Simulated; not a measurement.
# In6K2H6, a composed functional: a self-consistent calculation at fixed positions

Program: an electronic-structure code (development build), plane waves with its own PAW datasets. The cell is a known structure type with other elements put in, then strained and with its atoms displaced. It was generated, and needn't be a real material.

## Input

Lengths are in Å, energies in eV and positions fractional. Keys for the starting density, mixing and convergence are left out.

```yaml
crystal:
  lattice:
    - [-0.198836, 5.187269, 5.327809]
    - [5.296755, -0.046943, 5.175916]
    - [5.30493, 5.043551, -0.055118]
  atoms:
    - { symbol: In, position: [0.85812, 0.134266, 0.141693] }
    - { symbol: In, position: [0.134739, 0.868236, 0.124371] }
    - { symbol: In, position: [0.142143, 0.860175, 0.863203] }
    - { symbol: In, position: [0.858864, 0.134439, 0.867674] }
    - { symbol: In, position: [0.141512, 0.142835, 0.867897] }
    - { symbol: In, position: [0.86093, 0.847763, 0.139331] }
    - { symbol: K, position: [0.256441, 0.254242, 0.246057] }
    - { symbol: K, position: [0.739254, 0.75973, 0.752576] }
    - { symbol: H, position: [0.746305, 0.260702, 0.258565] }
    - { symbol: H, position: [0.261858, 0.732255, 0.260932] }
    - { symbol: H, position: [0.254717, 0.737921, 0.742558] }
    - { symbol: H, position: [0.746139, 0.255616, 0.743654] }
    - { symbol: H, position: [0.259481, 0.245002, 0.745871] }
    - { symbol: H, position: [0.746176, 0.735422, 0.258889] }
kpoints:
  mp_grid: { grid: [3, 3, 3], shift: [0.5, 0.5, 0.5] }
magnetization:
  spin_polarized: false
scf:
  occupations: { method: fermi_dirac, width: 0.1125 }
  lower_state_search: "off"
hamiltonian:
  pseudopotentials: { kind: paw }
  xc: { exchange: r2scan, correlation: pbe }
basis:
  ecutwfc: 500
```

## Result

- Free energy: -36781.6795 eV per cell, -2627.2628 eV per atom (its zero depends on the PAW datasets)
- Energy extrapolated to zero smearing: -36781.6795 eV per cell
- Valence electrons: 102
- k-points at the start of the run: 14
- Spin: not polarised

Electrons near each atom are the smooth valence density's integral over a sphere (radii in Å: In 1.40, K 1.40, H 0.66). The spheres may overlap, only waves up to 11 Å⁻¹ are summed, and the values aren't ionic charges.

| Atom | Electrons |
|---|---|
| In 1 | 14.12 |
| In 2 | 14.84 |
| In 3 | 14.29 |
| In 4 | 14.33 |
| In 5 | 14.31 |
| In 6 | 14.16 |
| K 7 | 7.80 |
| K 8 | 7.80 |
| H 9 | 0.95 |
| H 10 | 0.91 |
| H 11 | 0.95 |
| H 12 | 1.09 |
| H 13 | 1.17 |
| H 14 | 1.11 |

Long-wave Fourier components of the smooth valence density, as its integral over the cell times exp(-iG·r), in electrons:

| h k l | d, Å | Re | Im |
|---|---|---|---|
| 1 0 0 | 6.273 | 42.0 | 0.15 |
| 0 0 1 | 6.047 | 44.3 | -0.17 |
| 0 1 0 | 6.041 | 42.6 | 0.52 |
| 1 1 1 | 5.972 | 42.2 | 0.54 |
| 0 1 1 | 5.395 | 27.2 | 1.19 |
| 1 1 0 | 5.276 | 25.5 | 0.88 |
| 1 0 1 | 5.136 | 28.0 | -1.32 |
| 1 0 -1 | 3.846 | 22.1 | -0.09 |
| 1 -1 0 | 3.788 | 22.6 | 0.00 |
| 2 1 1 | 3.713 | 20.9 | -0.21 |
| 1 2 1 | 3.702 | 20.1 | -0.61 |
| 1 1 2 | 3.655 | 23.8 | -0.65 |
| 0 1 -1 | 3.648 | 22.8 | -0.34 |
| 1 -1 -1 | 3.306 | 8.25 | -0.03 |

This state isn't known to be the ground state.
